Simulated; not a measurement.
# WOCl4, PBE with spin-orbit coupling: a self-consistent calculation at fixed positions

Program: an electronic-structure code (development build), plane waves with its own PAW datasets. The cell matches entry 1537407 of the Crystallography Open Database, at 1.047 times its volume per atom.

## Input

Lengths are in Å, energies in eV and positions fractional. Keys for the starting density, mixing and convergence are left out.

```yaml
crystal:
  lattice:
    - [0.0, 0.0, 4.056615]
    - [4.305394, -4.305394, 2.028308]
    - [4.305394, 4.305394, -2.028308]
  atoms:
    - { symbol: W, position: [0.0, 0.0, 0.0], spin: 1, spin_axis: [0.67086, 0.67086, -0.31605] }
    - { symbol: O, position: [0.545, 0.0, 0.0] }
    - { symbol: Cl, position: [0.3373, 0.8085, 0.3253] }
    - { symbol: Cl, position: [0.1458, 0.6747, 0.8085] }
    - { symbol: Cl, position: [0.8205, 0.1915, 0.6747] }
    - { symbol: Cl, position: [0.012, 0.3253, 0.1915] }
kpoints:
  mp_grid: { grid: [5, 3, 3], shift: [0.0, 0.5, 0.5] }
magnetization:
  noncollinear: true
  spin_orbit: true
scf:
  occupations: { method: fermi_dirac }
hamiltonian:
  pseudopotentials: { kind: paw_fr }
  xc: pbe
basis:
  ecutwfc: 420
```

## Result

- Free energy: -15299.4452 eV per cell, -2549.9075 eV per atom (its zero depends on the PAW datasets)
- Energy extrapolated to zero smearing: -15299.4451 eV per cell
- Valence electrons: 48
- k-points at the start of the run: 45
- Spin: spinor wavefunctions, with every site's spin moment under 0.01 μB

Electrons near each atom are the smooth valence density's integral over a sphere (radii in Å: W 1.40, O 0.95, Cl 1.28). The spheres may overlap, only waves up to 11 Å⁻¹ are summed, and the values aren't ionic charges.

| Atom | Electrons |
|---|---|
| W 1 | 12.62 |
| O 2 | 5.66 |
| Cl 3 | 6.21 |
| Cl 4 | 6.21 |
| Cl 5 | 6.21 |
| Cl 6 | 6.21 |

Long-wave Fourier components of the smooth valence density, as its integral over the cell times exp(-iG·r), in electrons:

| h k l | d, Å | Re | Im |
|---|---|---|---|
| 0 0 1 | 6.089 | 15.9 | 0.00 |
| 0 1 0 | 6.089 | 15.9 | 0.00 |
| 0 1 1 | 4.305 | 11.5 | 0.00 |
| 0 1 -1 | 4.305 | 11.5 | 0.00 |
| 1 1 -1 | 3.670 | 10.6 | -2.19 |
| 1 0 -1 | 3.670 | 10.6 | -2.19 |
| 1 1 0 | 3.670 | 10.6 | -2.19 |
| 1 0 0 | 3.670 | 10.6 | -2.19 |
| 0 0 2 | 3.044 | 2.14 | 0.00 |
| 0 2 0 | 3.044 | 2.14 | 0.00 |
| 1 1 -2 | 2.793 | 1.59 | 1.72 |
| 1 2 -1 | 2.793 | -6.86 | 6.26 |
| 1 0 -2 | 2.793 | -6.86 | 6.26 |
| 1 2 0 | 2.793 | 1.59 | 1.72 |

This state isn't known to be the ground state.
